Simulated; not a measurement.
# AgCl, LC-ωPBE: a self-consistent calculation at fixed positions

Program: an electronic-structure code (development build), plane waves with its own PAW datasets. The cell is a known structure type with other elements put in, at an estimated volume. It was generated, and needn't be a real material.

## Input

Lengths are in Å, energies in eV and positions fractional. Keys for the starting density, mixing and convergence are left out.

```yaml
crystal:
  lattice:
    - [0.0, 2.778436, 2.778436]
    - [2.778436, 0.0, 2.778436]
    - [2.778436, 2.778436, 0.0]
  atoms:
    - { symbol: Ag, position: [0.0, 0.0, 0.0] }
    - { symbol: Cl, position: [0.5, 0.5, 0.5] }
kpoints:
  mp_grid: { grid: [3, 3, 3], shift: [0, 0, 0] }
magnetization:
  spin_polarized: false
scf:
  occupations: { method: methfessel_paxton, width: 0.0374 }
hamiltonian:
  pseudopotentials: { kind: paw }
  xc: lc_wpbe
basis:
  ecutwfc: 420
```

## Result

The hybrid ran on the mesh above. Its free energy and density were then corrected to a 6×6×6 mesh, by adding the change that a PBE run showed between the two meshes.

- Free energy: -8671.1839 eV per cell, -4335.5919 eV per atom (its zero depends on the PAW datasets)
- Valence electrons: 26
- k-points at the start of the run: 4
- Spin: not polarised

Electrons near each atom are the smooth valence density's integral over a sphere (radii in Å: Ag 1.40, Cl 1.28). The spheres may overlap, only waves up to 11 Å⁻¹ are summed, and the values aren't ionic charges.

| Atom | Electrons |
|---|---|
| Ag 1 | 17.84 |
| Cl 2 | 6.25 |

Long-wave Fourier components of the smooth valence density, as its integral over the cell times exp(-iG·r), in electrons:

| h k l | d, Å | Re | Im |
|---|---|---|---|
| 0 0 1 | 3.208 | 9.41 | 0.00 |
| 0 1 0 | 3.208 | 9.41 | 0.00 |
| 1 0 0 | 3.208 | 9.41 | 0.00 |
| 1 1 1 | 3.208 | 9.41 | 0.00 |
| 0 1 1 | 2.778 | 15.1 | 0.00 |
| 1 0 1 | 2.778 | 15.1 | 0.00 |
| 1 1 0 | 2.778 | 15.1 | 0.00 |
| 0 1 -1 | 1.965 | 9.58 | 0.00 |
| 1 0 -1 | 1.965 | 9.58 | 0.00 |
| 1 1 2 | 1.965 | 9.58 | 0.00 |
| 1 2 1 | 1.965 | 9.58 | 0.00 |
| 1 -1 0 | 1.965 | 9.58 | 0.00 |
| 2 1 1 | 1.965 | 9.58 | 0.00 |
| 0 1 2 | 1.675 | 5.84 | 0.00 |

This state isn't known to be the ground state.
